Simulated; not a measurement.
# Ge4Ca2Be4, a composed functional: a self-consistent calculation at fixed positions

Program: an electronic-structure code (development build), plane waves with its own PAW datasets. The cell is a slab in vacuum. It was generated, and needn't be a real material.

## Input

Lengths are in Å, energies in eV and positions fractional. Keys for the starting density, mixing and convergence are left out.

```yaml
crystal:
  lattice:
    - [9.751291, 0.0, 0.0]
    - [-0.018126, 4.074391, 0.0]
    - [0.0, 0.0, 18.98560906]
  atoms:
    - { symbol: Ge, position: [0.385645, 0.254098, 0.55051258] }
    - { symbol: Ge, position: [0.636821, 0.75275, 0.44770752] }
    - { symbol: Ca, position: [0.762352, 0.259211, 0.55223097] }
    - { symbol: Ca, position: [0.256017, 0.755724, 0.44979964] }
    - { symbol: Be, position: [0.122969, 0.258652, 0.55057098] }
    - { symbol: Be, position: [0.892369, 0.755295, 0.44799172] }
    - { symbol: Ge, position: [0.005061, 0.245796, 0.4501033] }
    - { symbol: Ge, position: [0.01622, 0.750212, 0.54943421] }
    - { symbol: Be, position: [0.505827, 0.252018, 0.44986894] }
    - { symbol: Be, position: [0.517474, 0.768057, 0.55229248] }
kpoints:
  mp_grid: { grid: [2, 5, 1], shift: [0.5, 0.5, 0.0] }
magnetization:
  spin_polarized: false
scf:
  occupations: { method: fermi_dirac, width: 0.0269 }
  lower_state_search: "off"
hamiltonian:
  pseudopotentials: { kind: paw }
  xc:
    exchange: { pbe: { weight: 1.0, kappa: 1.247, mu: 0.1442 } }
    correlation: pbesol
efield:
  axis: 3
  dipole_correction: true
  amplitude: -0.198
basis:
  ecutwfc: 420
```

## Result

- Free energy: -21028.7623 eV per cell, -2102.8762 eV per atom (its zero depends on the PAW datasets)
- Energy extrapolated to zero smearing: -21028.7557 eV per cell
- Valence electrons: 84
- k-points at the start of the run: 5
- Spin: not polarised

Electrons near each atom are the smooth valence density's integral over a sphere (radii in Å: Ge 1.40, Ca 1.40, Be 1.31). The spheres may overlap, only waves up to 11 Å⁻¹ are summed, and the values aren't ionic charges.

| Atom | Electrons |
|---|---|
| Ge 1 | 12.95 |
| Ge 2 | 12.93 |
| Ca 3 | 8.45 |
| Ca 4 | 8.45 |
| Be 5 | 1.89 |
| Be 6 | 1.85 |
| Ge 7 | 13.03 |
| Ge 8 | 13.04 |
| Be 9 | 1.73 |
| Be 10 | 1.70 |

Long-wave Fourier components of the smooth valence density, as its integral over the cell times exp(-iG·r), in electrons:

| h k l | d, Å | Re | Im |
|---|---|---|---|
| 0 0 1 | 18.986 | -78.6 | 0.01 |
| 1 0 0 | 9.751 | 7.37 | -0.34 |
| 0 0 2 | 9.493 | 63.5 | 0.02 |
| 1 0 1 | 8.674 | -5.53 | 0.28 |
| 1 0 -1 | 8.674 | -8.47 | 0.53 |
| 1 0 2 | 6.802 | 3.27 | -0.33 |
| 1 0 -2 | 6.802 | 8.65 | -0.80 |
| 0 0 3 | 6.329 | -42.6 | -0.06 |
| 1 0 3 | 5.309 | -0.92 | 0.43 |
| 1 0 -3 | 5.309 | -7.89 | 1.06 |
| 2 0 0 | 4.876 | 11.2 | -1.81 |
| 0 0 4 | 4.746 | 19.9 | 0.07 |
| 2 0 1 | 4.722 | -16.9 | 2.50 |
| 2 0 -1 | 4.722 | -4.08 | 0.83 |

This state isn't known to be the ground state.
